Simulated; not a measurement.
# WRb2Cl6Pt, PBE with spin-orbit coupling: a self-consistent calculation at fixed positions

Program: an electronic-structure code (development build), plane waves with its own PAW datasets. The cell is a crystal's, with a point defect. It was generated, and needn't be a real material.

## Input

Lengths are in Å, energies in eV and positions fractional. Keys for the starting density, mixing and convergence are left out.

```yaml
crystal:
  lattice:
    - [0.053286, 5.086703, 5.028035]
    - [5.207332, -0.051878, 5.133199]
    - [5.038838, 5.023373, 0.116616]
  atoms:
    - { symbol: W, position: [0.000922, 0.990157, 0.002997] }
    - { symbol: Rb, position: [0.238452, 0.250332, 0.257747] }
    - { symbol: Rb, position: [0.754252, 0.750003, 0.756442] }
    - { symbol: Cl, position: [0.236308, 0.762138, 0.768959] }
    - { symbol: Cl, position: [0.764167, 0.238846, 0.756898] }
    - { symbol: Cl, position: [0.749964, 0.235817, 0.246648] }
    - { symbol: Cl, position: [0.231391, 0.760757, 0.244855] }
    - { symbol: Cl, position: [0.760235, 0.765031, 0.246713] }
    - { symbol: Cl, position: [0.24081, 0.233725, 0.761764] }
    - { symbol: Pt, position: [0.4111, 0.444035, 0.668773] }
kpoints:
  mp_grid: { grid: [3, 3, 3], shift: [0.5, 0.0, 0.0] }
magnetization:
  noncollinear: true
  spin_orbit: true
scf:
  occupations: { method: fermi_dirac }
hamiltonian:
  pseudopotentials: { kind: paw_fr }
  xc: pbe
basis:
  ecutwfc: 420
```

## Result

- Free energy: -35987.8971 eV per cell, -3598.7897 eV per atom (its zero depends on the PAW datasets)
- Energy extrapolated to zero smearing: -35987.7788 eV per cell
- Valence electrons: 92
- k-points at the start of the run: 14
- Spin: spinor wavefunctions, with every site's spin moment under 0.01 μB

Electrons near each atom are the smooth valence density's integral over a sphere (radii in Å: W 1.40, Rb 1.40, Cl 1.28, Pt 1.40). The spheres may overlap, only waves up to 11 Å⁻¹ are summed, and the values aren't ionic charges.

| Atom | Electrons |
|---|---|
| W 1 | 12.40 |
| Rb 2 | 7.45 |
| Rb 3 | 7.44 |
| Cl 4 | 6.41 |
| Cl 5 | 6.32 |
| Cl 6 | 6.23 |
| Cl 7 | 6.26 |
| Cl 8 | 6.28 |
| Cl 9 | 6.64 |
| Pt 10 | 17.22 |

Long-wave Fourier components of the smooth valence density, as its integral over the cell times exp(-iG·r), in electrons:

| h k l | d, Å | Re | Im |
|---|---|---|---|
| 0 1 0 | 5.974 | -0.26 | -4.72 |
| 1 1 1 | 5.895 | -1.14 | 2.69 |
| 1 0 0 | 5.811 | 1.36 | -8.22 |
| 0 0 1 | 5.715 | 5.54 | 13.1 |
| 0 1 1 | 5.092 | 20.2 | -8.47 |
| 1 0 1 | 5.080 | 21.9 | -7.62 |
| 1 1 0 | 5.019 | 18.0 | 12.8 |
| 1 2 1 | 3.655 | 23.0 | 3.44 |
| 1 -1 0 | 3.638 | 22.6 | 1.76 |
| 2 1 1 | 3.576 | 21.7 | 5.72 |
| 0 1 -1 | 3.565 | 12.0 | 13.6 |
| 1 1 2 | 3.556 | 14.4 | -12.2 |
| 1 0 -1 | 3.498 | 9.22 | 12.2 |
| 0 2 1 | 3.123 | -2.89 | 4.92 |

A later search on this cell and these settings reached a state 20 meV per atom lower, so the state above isn't the ground state.
